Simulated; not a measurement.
# Ni2F4, PBEsol with spin-orbit coupling: a self-consistent calculation at fixed positions

Program: an electronic-structure code (development build), plane waves with its own PAW datasets. The cell matches entry 9009077 of the Crystallography Open Database, at 0.972 times its volume per atom.

## Input

Lengths are in Å, energies in eV and positions fractional. Keys for the starting density, mixing and convergence are left out.

```yaml
crystal:
  lattice:
    - [4.606487, 0.0, 0.0]
    - [0.0, 4.606487, 0.0]
    - [0.0, 0.0, 3.054351]
  atoms:
    - { symbol: Ni, position: [0.0, 0.0, 0.0], spin: 2, spin_axis: [-0.24269, 0.65547, -0.71516] }
    - { symbol: Ni, position: [0.5, 0.5, 0.5], spin: 2, spin_axis: [-0.24269, 0.65547, -0.71516] }
    - { symbol: F, position: [0.302, 0.302, 0.0] }
    - { symbol: F, position: [0.198, 0.802, 0.5] }
    - { symbol: F, position: [0.698, 0.698, 0.0] }
    - { symbol: F, position: [0.802, 0.198, 0.5] }
kpoints:
  mp_grid: { grid: [4, 4, 6], shift: [0.0, 0.0, 0.5] }
magnetization:
  noncollinear: true
  spin_orbit: true
scf:
  occupations: { method: fermi_dirac, width: 0.0183 }
hamiltonian:
  pseudopotentials: { kind: paw_fr }
  xc: pbesol
basis:
  ecutwfc: 420
```

## Result

- Free energy: -14810.9807 eV per cell, -2468.4968 eV per atom (its zero depends on the PAW datasets)
- Energy extrapolated to zero smearing: -14810.9807 eV per cell
- Valence electrons: 64
- k-points at the start of the run: 48
- Spin: spinor wavefunctions
- Total spin moment of the cell: about (0.0, 0.0, 0.0) μB

Electrons near each atom are the smooth valence density's integral over a sphere (radii in Å: Ni 1.38, F 0.96). The spheres may overlap, only waves up to 11 Å⁻¹ are summed, and the values aren't ionic charges. The spin moments are the program's own, under a smooth weight round each atom that overlaps its neighbours', so an atom can show some of a neighbour's spin and they needn't add up to the total.

| Atom | Electrons | Spin moment (x, y, z), μB |
|---|---|---|
| Ni 1 | 17.77 | 1.52, -0.34, 0.01 |
| Ni 2 | 17.77 | -1.52, 0.34, -0.01 |
| F 3 | 6.71 | -0.09, 0.02, 0.00 |
| F 4 | 6.71 | 0.09, -0.02, 0.00 |
| F 5 | 6.71 | -0.09, 0.02, 0.00 |
| F 6 | 6.71 | 0.09, -0.02, 0.00 |

Long-wave Fourier components of the smooth valence density, as its integral over the cell times exp(-iG·r), in electrons:

| h k l | d, Å | Re | Im |
|---|---|---|---|
| 1 1 0 | 3.257 | 30.1 | 0.00 |
| 1 -1 0 | 3.257 | 30.1 | 0.00 |
| 0 1 1 | 2.546 | 18.4 | 0.00 |
| 0 1 -1 | 2.546 | 18.4 | 0.00 |
| 1 0 1 | 2.546 | 18.4 | 0.00 |
| 1 0 -1 | 2.546 | 18.4 | 0.00 |
| 0 2 0 | 2.303 | 8.89 | 0.00 |
| 2 0 0 | 2.303 | 8.89 | 0.00 |
| 1 1 1 | 2.228 | -15.8 | 0.00 |
| 1 1 -1 | 2.228 | -15.8 | 0.00 |
| 1 -1 1 | 2.228 | 15.8 | 0.00 |
| 1 -1 -1 | 2.228 | 15.8 | 0.00 |
| 1 2 0 | 2.060 | 9.43 | 0.00 |
| 1 -2 0 | 2.060 | -9.43 | 0.00 |

This state isn't known to be the ground state.
